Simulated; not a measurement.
# Ru2Cu6, a composed functional: a self-consistent calculation at fixed positions

Program: an electronic-structure code (development build), plane waves with its own PAW datasets. The cell is a known structure type with other elements put in, at an estimated volume. It was generated, and needn't be a real material.

## Input

Lengths are in Å, energies in eV and positions fractional. Keys for the starting density, mixing and convergence are left out.

```yaml
crystal:
  lattice:
    - [0.0, 3.696936, 0.0]
    - [3.696936, 0.0, 0.0]
    - [1.848468, 1.848468, -7.62688]
  atoms:
    - { symbol: Ru, position: [0.11755, 0.11755, 0.7649] }
    - { symbol: Ru, position: [0.88245, 0.88245, 0.2351] }
    - { symbol: Cu, position: [0.5, 0.0, 0.0] }
    - { symbol: Cu, position: [0.0, 0.5, 0.0] }
    - { symbol: Cu, position: [0.75, 0.25, 0.5] }
    - { symbol: Cu, position: [0.25, 0.75, 0.5] }
    - { symbol: Cu, position: [0.62872, 0.62872, 0.74256] }
    - { symbol: Cu, position: [0.37128, 0.37128, 0.25744] }
kpoints:
  mp_grid: { grid: [3, 3, 2], shift: [0, 0, 0] }
magnetization:
  spin_polarized: false
scf:
  occupations: { method: fermi_dirac }
hamiltonian:
  pseudopotentials: { kind: paw }
  xc: { preset: r2scan0, exx: 0.374 }
basis:
  ecutwfc: 500
```

## Result

The hybrid ran on the mesh above. Its free energy and density were then corrected to a 5×5×3 mesh, by adding the change that an r2SCAN run showed between the two meshes.

- Free energy: -51540.7614 eV per cell, -6442.5952 eV per atom (its zero depends on the PAW datasets)
- Valence electrons: 146
- k-points at the start of the run: 8
- Spin: not polarised

Electrons near each atom are the smooth valence density's integral over a sphere (radii in Å: Ru 1.40, Cu 1.40). The spheres may overlap, only waves up to 11 Å⁻¹ are summed, and the values aren't ionic charges.

| Atom | Electrons |
|---|---|
| Ru 1 | 15.11 |
| Ru 2 | 15.11 |
| Cu 3 | 18.86 |
| Cu 4 | 18.86 |
| Cu 5 | 18.72 |
| Cu 6 | 18.72 |
| Cu 7 | 18.77 |
| Cu 8 | 18.77 |

Long-wave Fourier components of the smooth valence density, as its integral over the cell times exp(-iG·r), in electrons:

| h k l | d, Å | Re | Im |
|---|---|---|---|
| 0 0 1 | 7.627 | 1.09 | 0.00 |
| 0 0 2 | 3.813 | 9.32 | 0.00 |
| 0 1 0 | 3.593 | -5.20 | 0.00 |
| 0 1 1 | 3.593 | -5.20 | 0.00 |
| 1 0 0 | 3.593 | -5.20 | 0.00 |
| 1 0 1 | 3.593 | -5.20 | 0.00 |
| 0 1 2 | 2.990 | 10.6 | 0.00 |
| 0 1 -1 | 2.990 | 10.6 | 0.00 |
| 1 0 2 | 2.990 | 10.6 | 0.00 |
| 1 0 -1 | 2.990 | 10.6 | 0.00 |
| 1 1 1 | 2.614 | -10.7 | 0.00 |
| 1 -1 0 | 2.614 | -10.7 | 0.00 |
| 0 0 3 | 2.542 | -0.83 | 0.00 |
| 1 1 0 | 2.473 | 0.27 | 0.00 |

This state isn't known to be the ground state.
